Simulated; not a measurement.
# Tl2Ca2Se2O2, Hartree-Fock: a self-consistent calculation at fixed positions

Program: an electronic-structure code (development build), plane waves with its own PAW datasets. The cell is a known structure type with other elements put in, at an estimated volume. It was generated, and needn't be a real material.

## Input

Lengths are in Å, energies in eV and positions fractional. Keys for the starting density, mixing and convergence are left out.

```yaml
crystal:
  lattice:
    - [2.054717, 3.558874, 0.0]
    - [-2.054717, 3.558874, 0.0]
    - [0.0, 0.0, 12.430495]
  atoms:
    - { symbol: Tl, position: [0.0, 0.0, 0.44016] }
    - { symbol: Tl, position: [0.0, 0.0, 0.94016] }
    - { symbol: Ca, position: [0.33333, 0.33334, 0.70707] }
    - { symbol: Ca, position: [0.66667, 0.66666, 0.20707] }
    - { symbol: Se, position: [0.66667, 0.66666, 0.52821] }
    - { symbol: Se, position: [0.33333, 0.33334, 0.02821] }
    - { symbol: O, position: [0.0, 0.0, 0.2756] }
    - { symbol: O, position: [0.0, 0.0, 0.7756] }
kpoints:
  mp_grid: { grid: [3, 3, 1], shift: [0, 0, 0] }
magnetization:
  spin_polarized: false
scf:
  occupations: { method: fermi_dirac, width: 0.0268 }
hamiltonian:
  pseudopotentials: { kind: paw }
  xc: hf
basis:
  ecutwfc: 420
```

## Result

The hybrid ran on the mesh above. Its free energy and density were then corrected to a 5×5×2 mesh, by adding the change that a PBE run showed between the two meshes.

- Free energy: -38200.5063 eV per cell, -4775.0633 eV per atom (its zero depends on the PAW datasets)
- Valence electrons: 90
- k-points at the start of the run: 3
- Spin: not polarised

Electrons near each atom are the smooth valence density's integral over a sphere (radii in Å: Tl 1.40, Ca 1.40, Se 1.40, O 0.95). The spheres may overlap, only waves up to 11 Å⁻¹ are summed, and the values aren't ionic charges.

| Atom | Electrons |
|---|---|
| Tl 1 | 11.51 |
| Tl 2 | 11.51 |
| Ca 3 | 8.23 |
| Ca 4 | 8.23 |
| Se 5 | 15.23 |
| Se 6 | 15.23 |
| O 7 | 5.75 |
| O 8 | 5.75 |

Long-wave Fourier components of the smooth valence density, as its integral over the cell times exp(-iG·r), in electrons:

| h k l | d, Å | Re | Im |
|---|---|---|---|
| 0 0 2 | 6.215 | 18.1 | -0.16 |
| 0 1 0 | 3.559 | 8.18 | 0.00 |
| 1 0 0 | 3.559 | 8.18 | 0.00 |
| 1 1 0 | 3.559 | 8.18 | 0.00 |
| 1 1 1 | 3.421 | -6.60 | 17.3 |
| 1 1 -1 | 3.421 | 6.60 | 17.3 |
| 0 1 1 | 3.421 | 6.60 | -17.3 |
| 0 1 -1 | 3.421 | -6.60 | -17.3 |
| 1 0 1 | 3.421 | 6.60 | -17.3 |
| 1 0 -1 | 3.421 | -6.60 | -17.3 |
| 0 0 4 | 3.108 | 31.4 | 4.21 |
| 0 1 2 | 3.088 | -4.16 | 19.4 |
| 0 1 -2 | 3.088 | -4.16 | -19.4 |
| 1 0 2 | 3.088 | -4.16 | 19.4 |

This state isn't known to be the ground state.
